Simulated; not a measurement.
# Au2K2F8, a composed functional: a self-consistent calculation at fixed positions

Program: an electronic-structure code (development build), plane waves with its own PAW datasets. The cell is a known structure type with other elements put in, at an estimated volume. It was generated, and needn't be a real material.

## Input

Lengths are in Å, energies in eV and positions fractional. Keys for the starting density, mixing and convergence are left out.

```yaml
crystal:
  lattice:
    - [0.0, 5.907651, 0.0]
    - [5.907651, 0.0, 0.0]
    - [2.953825, 2.953825, -5.83642]
  atoms:
    - { symbol: Au, position: [0.5, 0.0, 0.0] }
    - { symbol: Au, position: [0.0, 0.5, 0.0] }
    - { symbol: K, position: [0.25, 0.25, 0.5] }
    - { symbol: K, position: [0.75, 0.75, 0.5] }
    - { symbol: F, position: [0.7768, 0.2768, 0.7716] }
    - { symbol: F, position: [0.2768, 0.4516, 0.7716] }
    - { symbol: F, position: [0.4516, 0.9516, 0.7716] }
    - { symbol: F, position: [0.9516, 0.7768, 0.7716] }
    - { symbol: F, position: [0.7232, 0.5484, 0.2284] }
    - { symbol: F, position: [0.2232, 0.7232, 0.2284] }
    - { symbol: F, position: [0.0484, 0.2232, 0.2284] }
    - { symbol: F, position: [0.5484, 0.0484, 0.2284] }
kpoints:
  mp_grid: { grid: [4, 4, 3], shift: [0.0, 0.0, 0.0] }
magnetization:
  spin_polarized: false
scf:
  occupations: { method: fermi_dirac }
  lower_state_search: "off"
hamiltonian:
  pseudopotentials: { kind: paw }
  xc: { exchange: r2scan, correlation: pbesol }
basis:
  ecutwfc: 500
```

## Result

- Free energy: -35937.2857 eV per cell, -2994.7738 eV per atom (its zero depends on the PAW datasets)
- Energy extrapolated to zero smearing: -35937.2857 eV per cell
- Valence electrons: 112
- k-points at the start of the run: 17
- Spin: not polarised

Electrons near each atom are the smooth valence density's integral over a sphere (radii in Å: Au 1.40, K 1.40, F 0.96). The spheres may overlap, only waves up to 11 Å⁻¹ are summed, and the values aren't ionic charges.

| Atom | Electrons |
|---|---|
| Au 1 | 18.40 |
| Au 2 | 18.40 |
| K 3 | 7.84 |
| K 4 | 7.84 |
| F 5 | 6.76 |
| F 6 | 6.76 |
| F 7 | 6.76 |
| F 8 | 6.76 |
| F 9 | 6.76 |
| F 10 | 6.76 |
| F 11 | 6.76 |
| F 12 | 6.76 |

Long-wave Fourier components of the smooth valence density, as its integral over the cell times exp(-iG·r), in electrons:

| h k l | d, Å | Re | Im |
|---|---|---|---|
| 0 0 1 | 5.836 | 24.9 | 0.00 |
| 1 -1 0 | 4.177 | -29.3 | 0.00 |
| 1 1 1 | 4.177 | -29.3 | 0.00 |
| 1 -1 1 | 3.397 | -38.2 | 0.00 |
| 1 -1 -1 | 3.397 | -38.2 | 0.00 |
| 1 1 0 | 3.397 | -38.2 | 0.00 |
| 1 1 2 | 3.397 | -38.2 | 0.00 |
| 0 2 1 | 2.954 | 12.8 | 0.00 |
| 2 0 1 | 2.954 | 12.8 | 0.00 |
| 0 0 2 | 2.918 | -9.25 | 0.00 |
| 0 2 0 | 2.635 | 8.83 | 0.00 |
| 0 2 2 | 2.635 | 8.82 | 0.00 |
| 2 0 0 | 2.635 | 8.83 | 0.00 |
| 2 0 2 | 2.635 | 8.82 | 0.00 |

This state isn't known to be the ground state.
